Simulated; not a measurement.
# Pb2S8Zn2Li4, r2SCAN: a self-consistent calculation at fixed positions

Program: an electronic-structure code (development build), plane waves with its own PAW datasets. The cell is a crystal's, with a point defect. It was generated, and needn't be a real material.

## Input

Lengths are in Å, energies in eV and positions fractional. Keys for the starting density, mixing and convergence are left out.

```yaml
crystal:
  lattice:
    - [6.518105, -0.008088, -0.007126]
    - [-0.008494, 6.83155, -0.00669]
    - [-0.109338, -0.007903, 8.223911]
  atoms:
    - { symbol: Pb, position: [0.797729, 0.300709, 0.014106] }
    - { symbol: S, position: [0.345881, 0.644671, 0.527039] }
    - { symbol: Zn, position: [0.267275, 0.154092, 0.744404] }
    - { symbol: Zn, position: [0.815227, 0.786821, 0.251126] }
    - { symbol: S, position: [0.208083, 0.285038, 0.018253] }
    - { symbol: S, position: [0.655206, 0.7019, 0.510102] }
    - { symbol: S, position: [0.667842, 0.170194, 0.766962] }
    - { symbol: S, position: [0.214014, 0.814376, 0.301429] }
    - { symbol: S, position: [0.671008, 0.641635, 0.024006] }
    - { symbol: S, position: [0.19359, 0.406199, 0.499108] }
    - { symbol: S, position: [0.705958, 0.156599, 0.277889] }
    - { symbol: Pb, position: [0.205777, 0.833245, 0.73658] }
    - { symbol: Li, position: [0.326257, 0.17652, 0.284451] }
    - { symbol: Li, position: [0.803874, 0.831802, 0.809294] }
    - { symbol: Li, position: [0.363131, 0.657962, 0.990795] }
    - { symbol: Li, position: [0.803714, 0.305401, 0.471988] }
kpoints:
  mp_grid: { grid: [3, 3, 3], shift: [0.5, 0.0, 0.0] }
magnetization:
  spin_polarized: false
scf:
  occupations: { method: fermi_dirac }
  lower_state_search: "off"
hamiltonian:
  pseudopotentials: { kind: paw }
  xc: r2scan
total_charge: -1
basis:
  ecutwfc: 500
```

## Result

- Free energy: -38559.5364 eV per cell, -2409.9710 eV per atom (its zero depends on the PAW datasets)
- Energy extrapolated to zero smearing: -38559.4398 eV per cell
- Valence electrons: 113
- k-points at the start of the run: 14
- Spin: not polarised

Electrons near each atom are the smooth valence density's integral over a sphere (radii in Å: Pb 1.40, S 1.32, Zn 1.40, Li 1.40). The spheres may overlap, only waves up to 11 Å⁻¹ are summed, and the values aren't ionic charges.

| Atom | Electrons |
|---|---|
| Pb 1 | 12.20 |
| S 2 | 5.97 |
| Zn 3 | 11.45 |
| Zn 4 | 11.11 |
| S 5 | 5.30 |
| S 6 | 5.43 |
| S 7 | 5.38 |
| S 8 | 5.25 |
| S 9 | 5.52 |
| S 10 | 5.62 |
| S 11 | 5.45 |
| Pb 12 | 12.45 |
| Li 13 | 2.74 |
| Li 14 | 2.74 |
| Li 15 | 3.08 |
| Li 16 | 3.03 |

Long-wave Fourier components of the smooth valence density, as its integral over the cell times exp(-iG·r), in electrons:

| h k l | d, Å | Re | Im |
|---|---|---|---|
| 0 0 1 | 8.224 | 4.17 | 5.80 |
| 0 1 0 | 6.832 | 5.40 | 1.32 |
| 1 0 0 | 6.517 | 1.06 | -1.26 |
| 0 1 -1 | 5.260 | -8.39 | -20.3 |
| 0 1 1 | 5.250 | 5.65 | -5.44 |
| 1 0 -1 | 5.144 | -21.0 | 16.7 |
| 1 0 1 | 5.072 | 27.2 | 9.99 |
| 1 -1 0 | 4.722 | 0.36 | -6.25 |
| 1 1 0 | 4.710 | 3.32 | -5.92 |
| 0 0 2 | 4.112 | -11.0 | 0.25 |
| 1 -1 -1 | 4.111 | -10.3 | 1.82 |
| 1 1 -1 | 4.108 | -6.26 | -12.4 |
| 1 -1 1 | 4.079 | 5.60 | -8.45 |
| 1 1 1 | 4.066 | 11.9 | -1.26 |

This state isn't known to be the ground state.
